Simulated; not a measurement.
# CuSmO2, PBE: a self-consistent calculation at fixed positions

Program: an electronic-structure code (development build), plane waves with its own PAW datasets. The cell is a known structure type with other elements put in, then strained and with its atoms displaced. It was generated, and needn't be a real material.

## Input

Lengths are in Å, energies in eV and positions fractional. Keys for the starting density, mixing and convergence are left out.

```yaml
crystal:
  lattice:
    - [1.807206, 3.11709, 0.011705]
    - [-1.802197, 3.114198, 0.010877]
    - [-1.802594, 1.05713, 5.584771]
  atoms:
    - { symbol: Cu, position: [0.98985, 0.001935, 0.000898] }
    - { symbol: Sm, position: [0.499878, 0.015892, 0.501548] }
    - { symbol: O, position: [0.112313, 0.781402, 0.321728] }
    - { symbol: O, position: [0.883664, 0.221318, 0.672202] }
kpoints:
  mp_grid: { grid: [6, 6, 3], shift: [0.5, 0.0, 0.5] }
magnetization:
  spin_polarized: false
scf:
  occupations: { method: fermi_dirac }
  lower_state_search: "off"
hamiltonian:
  pseudopotentials: { kind: paw }
  xc: pbe
basis:
  ecutwfc: 420
```

## Result

- Free energy: -16003.9819 eV per cell, -4000.9955 eV per atom (its zero depends on the PAW datasets)
- Energy extrapolated to zero smearing: -16003.6416 eV per cell
- Valence electrons: 47
- k-points at the start of the run: 54
- Spin: not polarised

Electrons near each atom are the smooth valence density's integral over a sphere (radii in Å: Cu 1.40, Sm 1.40, O 0.95). The spheres may overlap, only waves up to 11 Å⁻¹ are summed, and the values aren't ionic charges.

| Atom | Electrons |
|---|---|
| Cu 1 | 19.09 |
| Sm 2 | 13.86 |
| O 3 | 5.73 |
| O 4 | 5.73 |

Long-wave Fourier components of the smooth valence density, as its integral over the cell times exp(-iG·r), in electrons:

| h k l | d, Å | Re | Im |
|---|---|---|---|
| 0 0 1 | 5.581 | -0.63 | -0.07 |
| 1 0 0 | 3.075 | 12.7 | 1.02 |
| 0 1 1 | 3.070 | 13.1 | 0.79 |
| 1 1 0 | 3.059 | 13.0 | 1.66 |
| 1 1 1 | 2.927 | 24.5 | -0.22 |
| 1 0 -1 | 2.924 | 24.9 | 1.07 |
| 0 1 0 | 2.921 | 24.4 | -1.03 |
| 0 0 2 | 2.791 | 17.2 | -0.51 |
| 1 0 1 | 2.509 | 13.1 | 0.47 |
| 0 1 2 | 2.506 | 13.2 | -1.37 |
| 1 1 -1 | 2.491 | 13.2 | 0.23 |
| 1 1 2 | 2.289 | -0.67 | 0.96 |
| 1 0 -2 | 2.280 | -0.81 | 0.99 |
| 0 1 -1 | 2.280 | -0.64 | 0.67 |

This state isn't known to be the ground state.
